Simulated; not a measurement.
# TlCl, Hartree-Fock: a self-consistent calculation at fixed positions

Program: an electronic-structure code (development build), plane waves with its own PAW datasets. The cell matches entry 1011364 of the Crystallography Open Database, at 1.014 times its volume per atom.

## Input

Lengths are in Å, energies in eV and positions fractional. Keys for the starting density, mixing and convergence are left out.

```yaml
crystal:
  lattice:
    - [3.848134, 0.0, 0.0]
    - [0.0, 3.848134, 0.0]
    - [0.0, 0.0, 3.848134]
  atoms:
    - { symbol: Tl, position: [0.0, 0.0, 0.0] }
    - { symbol: Cl, position: [0.5, 0.5, 0.5] }
kpoints:
  mp_grid: { grid: [3, 3, 3], shift: [0, 0, 0] }
magnetization:
  spin_polarized: false
scf:
  occupations: { method: gaussian, width: 0.1872 }
hamiltonian:
  pseudopotentials: { kind: paw }
  xc: hf
basis:
  ecutwfc: 420
```

## Result

The hybrid ran on the mesh above. Its free energy and density were then corrected to a 5×5×5 mesh, by adding the change that a PBE run showed between the two meshes.

- Free energy: -12378.2289 eV per cell, -6189.1144 eV per atom (its zero depends on the PAW datasets)
- Valence electrons: 20
- k-points at the start of the run: 4
- Spin: not polarised

Electrons near each atom are the smooth valence density's integral over a sphere (radii in Å: Tl 1.40, Cl 1.28). The spheres may overlap, only waves up to 11 Å⁻¹ are summed, and the values aren't ionic charges.

| Atom | Electrons |
|---|---|
| Tl 1 | 11.09 |
| Cl 2 | 6.27 |

Long-wave Fourier components of the smooth valence density, as its integral over the cell times exp(-iG·r), in electrons:

| h k l | d, Å | Re | Im |
|---|---|---|---|
| 0 0 1 | 3.848 | 3.80 | 0.00 |
| 0 1 0 | 3.848 | 3.80 | 0.00 |
| 1 0 0 | 3.848 | 3.80 | 0.00 |
| 0 1 1 | 2.721 | 9.30 | 0.00 |
| 0 1 -1 | 2.721 | 9.30 | 0.00 |
| 1 0 1 | 2.721 | 9.30 | 0.00 |
| 1 0 -1 | 2.721 | 9.30 | 0.00 |
| 1 1 0 | 2.721 | 9.30 | 0.00 |
| 1 -1 0 | 2.721 | 9.30 | 0.00 |
| 1 1 1 | 2.222 | 2.87 | 0.00 |
| 1 1 -1 | 2.222 | 2.87 | 0.00 |
| 1 -1 1 | 2.222 | 2.87 | 0.00 |
| 1 -1 -1 | 2.222 | 2.87 | 0.00 |
| 0 0 2 | 1.924 | 4.75 | 0.00 |

This state isn't known to be the ground state.
